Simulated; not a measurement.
# Au2I6Cs2, PBE: a self-consistent calculation at fixed positions

Program: an electronic-structure code (development build), plane waves with its own PAW datasets. The cell is strained, with displaced atoms. It was generated, and needn't be a real material.

## Input

Lengths are in Å, energies in eV and positions fractional. Keys for the starting density, mixing and convergence are left out.

```yaml
crystal:
  lattice:
    - [-0.12212, 8.32862, -0.06498]
    - [8.33966, -0.12212, -0.018435]
    - [4.122225, 4.150675, -6.015139]
  atoms:
    - { symbol: Au, position: [0.984727, 0.994741, 0.02647] }
    - { symbol: Au, position: [0.508802, 0.520014, 0.993714] }
    - { symbol: I, position: [0.222522, 0.175303, 0.003205] }
    - { symbol: I, position: [0.280314, 0.764076, 0.974506] }
    - { symbol: I, position: [0.774032, 0.779607, 0.019594] }
    - { symbol: I, position: [0.746989, 0.221485, 0.002172] }
    - { symbol: I, position: [0.718258, 0.699697, 0.575064] }
    - { symbol: I, position: [0.315705, 0.272856, 0.401331] }
    - { symbol: Cs, position: [0.752533, 0.252464, 0.502778] }
    - { symbol: Cs, position: [0.288046, 0.732462, 0.468081] }
kpoints:
  mp_grid: { grid: [3, 3, 3], shift: [0.5, 0.0, 0.5] }
magnetization:
  spin_polarized: false
scf:
  occupations: { method: methfessel_paxton, width: 0.0141 }
  lower_state_search: "off"
hamiltonian:
  pseudopotentials: { kind: paw }
  xc: pbe
basis:
  ecutwfc: 420
```

## Result

- Free energy: -82723.2667 eV per cell, -8272.3267 eV per atom (its zero depends on the PAW datasets)
- Energy extrapolated to zero smearing: -82723.2666 eV per cell
- Valence electrons: 158
- k-points at the start of the run: 14
- Spin: not polarised

Electrons near each atom are the smooth valence density's integral over a sphere (radii in Å: Au 1.40, I 1.40, Cs 1.40). The spheres may overlap, only waves up to 11 Å⁻¹ are summed, and the values aren't ionic charges.

| Atom | Electrons |
|---|---|
| Au 1 | 18.09 |
| Au 2 | 17.95 |
| I 3 | 15.30 |
| I 4 | 15.04 |
| I 5 | 15.18 |
| I 6 | 15.05 |
| I 7 | 15.17 |
| I 8 | 15.19 |
| Cs 9 | 6.67 |
| Cs 10 | 6.67 |

Long-wave Fourier components of the smooth valence density, as the integral over the cell of the density times exp(-iG·r), in electrons:

| h k l | d, Å | Re | Im |
|---|---|---|---|
| 1 0 1 | 6.881 | -1.35 | -1.07 |
| 0 1 1 | 6.852 | 5.59 | -1.02 |
| 0 1 0 | 6.821 | 6.07 | 3.63 |
| 1 0 0 | 6.780 | -8.98 | 4.06 |
| 1 -1 0 | 5.979 | 48.8 | -1.09 |
| 0 0 1 | 5.973 | 53.4 | -5.10 |
| 1 1 1 | 5.806 | 52.9 | -2.59 |
| 1 -1 1 | 4.243 | 15.7 | -1.64 |
| 1 -1 -1 | 4.209 | 17.7 | 10.5 |
| 1 1 2 | 4.194 | 20.9 | -3.69 |
| 0 2 1 | 4.168 | 18.9 | -4.76 |
| 2 0 1 | 4.163 | 14.8 | -2.08 |
| 1 1 0 | 4.134 | 18.8 | -5.46 |
| 1 0 2 | 3.615 | 24.7 | -3.44 |

This state isn't known to be the ground state.
